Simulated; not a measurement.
# F8Si2Ga2, r2SCAN: a self-consistent calculation at fixed positions

Program: an electronic-structure code (development build), plane waves with its own PAW datasets. The cell is a known structure type with other elements put in, at an estimated volume. It was generated, and needn't be a real material.

## Input

Lengths are in Å, energies in eV and positions fractional. Keys for the starting density, mixing and convergence are left out.

```yaml
crystal:
  lattice:
    - [-5.532988, 0.0, 0.0]
    - [0.0, 0.0, 4.021233]
    - [0.0, 7.052806, 2.010616]
  atoms:
    - { symbol: F, position: [0.9926, 0.0799, 0.8402] }
    - { symbol: F, position: [0.4926, 0.9201, 0.1598] }
    - { symbol: F, position: [0.2764, 0.669, 0.662] }
    - { symbol: F, position: [0.7764, 0.331, 0.338] }
    - { symbol: Si, position: [0.99884, 0.58647, 0.82706] }
    - { symbol: Si, position: [0.49884, 0.41353, 0.17294] }
    - { symbol: Ga, position: [0.54, 0.15076, 0.69848] }
    - { symbol: Ga, position: [0.04, 0.84924, 0.30152] }
    - { symbol: F, position: [0.801, 0.6989, 0.6022] }
    - { symbol: F, position: [0.301, 0.3011, 0.3978] }
    - { symbol: F, position: [0.1645, 0.4689, 0.0622] }
    - { symbol: F, position: [0.6645, 0.5311, 0.9378] }
kpoints:
  mp_grid: { grid: [3, 5, 3], shift: [0.5, 0.5, 0.5] }
magnetization:
  spin_polarized: false
scf:
  occupations: { method: fermi_dirac }
  lower_state_search: "off"
hamiltonian:
  pseudopotentials: { kind: paw }
  xc: r2scan
basis:
  ecutwfc: 500
```

## Result

- Free energy: -15337.4461 eV per cell, -1278.1205 eV per atom (its zero depends on the PAW datasets)
- Energy extrapolated to zero smearing: -15337.4056 eV per cell
- Valence electrons: 90
- k-points at the start of the run: 16
- Spin: not polarised

Electrons near each atom are the smooth valence density's integral over a sphere (radii in Å: F 0.96, Si 1.40, Ga 1.40). The spheres may overlap, only waves up to 11 Å⁻¹ are summed, and the values aren't ionic charges.

| Atom | Electrons |
|---|---|
| F 1 | 6.73 |
| F 2 | 6.73 |
| F 3 | 6.71 |
| F 4 | 6.71 |
| Si 5 | 3.82 |
| Si 6 | 3.82 |
| Ga 7 | 11.52 |
| Ga 8 | 11.52 |
| F 9 | 6.72 |
| F 10 | 6.72 |
| F 11 | 6.76 |
| F 12 | 6.76 |

Long-wave Fourier components of the smooth valence density, as its integral over the cell times exp(-iG·r), in electrons:

| h k l | d, Å | Re | Im |
|---|---|---|---|
| 0 0 1 | 7.053 | -3.08 | 0.00 |
| 1 0 1 | 4.353 | -6.20 | -7.53 |
| 1 0 -1 | 4.353 | 6.20 | 7.53 |
| 0 1 1 | 3.867 | -1.69 | 0.00 |
| 0 1 0 | 3.867 | -1.69 | 0.00 |
| 0 0 2 | 3.526 | -15.7 | 0.00 |
| 1 1 1 | 3.170 | -1.69 | -10.9 |
| 1 -1 -1 | 3.170 | 1.69 | 10.9 |
| 1 1 0 | 3.170 | 1.69 | 10.9 |
| 1 -1 0 | 3.170 | -1.69 | -10.9 |
| 0 1 2 | 3.056 | -5.65 | 0.00 |
| 0 1 -1 | 3.056 | -5.65 | 0.00 |
| 1 0 2 | 2.974 | -4.05 | 16.0 |
| 1 0 -2 | 2.974 | 4.05 | -16.0 |

This state isn't known to be the ground state.
